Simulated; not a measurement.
# F2B2O7, r2SCAN: a self-consistent calculation at fixed positions

Program: an electronic-structure code (development build), plane waves with its own PAW datasets. The cell is a known structure type with other elements put in, at an estimated volume. It was generated, and needn't be a real material.

## Input

Lengths are in Å, energies in eV and positions fractional. Keys for the starting density, mixing and convergence are left out.

```yaml
crystal:
  lattice:
    - [2.942825, 3.83969, 0.0]
    - [2.942825, -3.83969, 0.0]
    - [0.854414, 0.0, -3.978715]
  atoms:
    - { symbol: F, position: [0.30687, 0.69313, 0.0] }
    - { symbol: F, position: [0.69313, 0.30687, 0.0] }
    - { symbol: B, position: [0.2189, 0.2189, 0.5875] }
    - { symbol: B, position: [0.7811, 0.7811, 0.4125] }
    - { symbol: O, position: [0.0, 0.0, 0.5] }
    - { symbol: O, position: [0.3831, 0.3831, 0.2849] }
    - { symbol: O, position: [0.6169, 0.6169, 0.7151] }
    - { symbol: O, position: [0.3865, 0.0857, 0.7803] }
    - { symbol: O, position: [0.9143, 0.6135, 0.2197] }
    - { symbol: O, position: [0.6135, 0.9143, 0.2197] }
    - { symbol: O, position: [0.0857, 0.3865, 0.7803] }
kpoints:
  mp_grid: { grid: [4, 4, 5], shift: [0.0, 0.0, 0.0] }
magnetization:
  spin_polarized: false
scf:
  occupations: { method: tetrahedron }
  lower_state_search: "off"
hamiltonian:
  pseudopotentials: { kind: paw }
  xc: r2scan
basis:
  ecutwfc: 500
```

## Result

- Free energy: -5883.9983 eV per cell, -534.9089 eV per atom (its zero depends on the PAW datasets)
- Valence electrons: 62
- k-points at the start of the run: 27
- Spin: not polarised

Electrons near each atom are the smooth valence density's integral over a sphere (radii in Å: F 0.96, B 1.15, O 0.95). The spheres may overlap, only waves up to 11 Å⁻¹ are summed, and the values aren't ionic charges.

| Atom | Electrons |
|---|---|
| F 1 | 6.43 |
| F 2 | 6.43 |
| B 3 | 5.93 |
| B 4 | 5.93 |
| O 5 | 5.89 |
| O 6 | 5.57 |
| O 7 | 5.57 |
| O 8 | 5.54 |
| O 9 | 5.54 |
| O 10 | 5.54 |
| O 11 | 5.54 |

Long-wave Fourier components of the smooth valence density, as its integral over the cell times exp(-iG·r), in electrons:

| h k l | d, Å | Re | Im |
|---|---|---|---|
| 0 1 0 | 4.605 | -4.92 | 0.00 |
| 1 0 0 | 4.605 | -4.92 | 0.00 |
| 0 0 1 | 3.979 | 5.44 | 0.00 |
| 1 -1 0 | 3.840 | 3.06 | 0.00 |
| 0 1 1 | 3.297 | -1.38 | 0.00 |
| 1 0 1 | 3.297 | -1.38 | 0.00 |
| 1 1 0 | 2.877 | -3.43 | 0.00 |
| 0 1 -1 | 2.788 | -11.7 | 0.00 |
| 1 0 -1 | 2.788 | -11.7 | 0.00 |
| 1 -1 1 | 2.763 | -16.2 | 0.00 |
| 1 -1 -1 | 2.763 | -16.2 | 0.00 |
| 1 1 1 | 2.606 | 14.5 | 0.00 |
| 1 -2 0 | 2.339 | 5.31 | 0.00 |
| 2 -1 0 | 2.339 | 5.31 | 0.00 |

This state isn't known to be the ground state.
